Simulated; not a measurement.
# Hg6Se4, a composed functional: a self-consistent calculation at fixed positions

Program: an electronic-structure code (development build), plane waves with its own PAW datasets. The cell is a known structure type with other elements put in, then strained and with its atoms displaced. It was generated, and needn't be a real material.

## Input

Lengths are in Å, energies in eV and positions fractional. Keys for the starting density, mixing and convergence are left out.

```yaml
crystal:
  lattice:
    - [4.322679, -0.002342, -0.003612]
    - [-0.004641, 8.570405, -0.010807]
    - [-2.078817, -0.007368, 6.741421]
  atoms:
    - { symbol: Hg, position: [0.593221, 0.162282, 0.444391] }
    - { symbol: Hg, position: [0.34694, 0.655703, 0.114146] }
    - { symbol: Hg, position: [0.409353, 0.85542, 0.614356] }
    - { symbol: Hg, position: [0.687114, 0.344239, 0.919136] }
    - { symbol: Hg, position: [0.977812, 0.999131, 0.981444] }
    - { symbol: Hg, position: [0.978236, 0.494687, 0.541477] }
    - { symbol: Se, position: [0.182237, 0.362873, 0.221327] }
    - { symbol: Se, position: [0.834544, 0.859877, 0.285048] }
    - { symbol: Se, position: [0.75362, 0.657356, 0.779678] }
    - { symbol: Se, position: [0.231135, 0.127559, 0.730312] }
kpoints:
  mp_grid: { grid: [4, 2, 3], shift: [0.0, 0.5, 0.0] }
magnetization:
  spin_polarized: false
scf:
  occupations: { method: fermi_dirac }
  lower_state_search: "off"
hamiltonian:
  pseudopotentials: { kind: paw }
  xc: { exchange: { rpbe: 0.15, rpw86: 0.85 }, correlation: pbe }
basis:
  ecutwfc: 420
```

## Result

- Free energy: -105300.0833 eV per cell, -10530.0083 eV per atom (its zero depends on the PAW datasets)
- Energy extrapolated to zero smearing: -105300.0083 eV per cell
- Valence electrons: 184
- k-points at the start of the run: 12
- Spin: not polarised

Electrons near each atom are the smooth valence density's integral over a sphere (radii in Å: Hg 1.40, Se 1.40). The spheres may overlap, only waves up to 11 Å⁻¹ are summed, and the values aren't ionic charges.

| Atom | Electrons |
|---|---|
| Hg 1 | 18.57 |
| Hg 2 | 18.51 |
| Hg 3 | 18.69 |
| Hg 4 | 18.58 |
| Hg 5 | 18.56 |
| Hg 6 | 18.52 |
| Se 7 | 14.95 |
| Se 8 | 14.88 |
| Se 9 | 15.12 |
| Se 10 | 14.98 |

Long-wave Fourier components of the smooth valence density, as its integral over the cell times exp(-iG·r), in electrons:

| h k l | d, Å | Re | Im |
|---|---|---|---|
| 0 1 0 | 8.570 | 2.39 | 0.24 |
| 0 0 1 | 6.740 | -0.36 | 9.49 |
| 0 1 -1 | 5.304 | -5.64 | -3.72 |
| 0 1 1 | 5.291 | -3.48 | 7.00 |
| 0 2 0 | 4.285 | -1.43 | 3.07 |
| 1 0 0 | 4.130 | 3.59 | 5.51 |
| 1 0 -1 | 4.102 | 17.9 | 5.94 |
| 1 -1 0 | 3.723 | -3.07 | -0.74 |
| 1 1 0 | 3.718 | -6.10 | -4.38 |
| 1 -1 -1 | 3.701 | 2.20 | 10.5 |
| 1 1 -1 | 3.700 | 3.29 | 4.95 |
| 0 2 -1 | 3.620 | -17.8 | -3.78 |
| 0 2 1 | 3.612 | 17.0 | 6.45 |
| 0 0 2 | 3.370 | 2.84 | -8.03 |

This state isn't known to be the ground state.
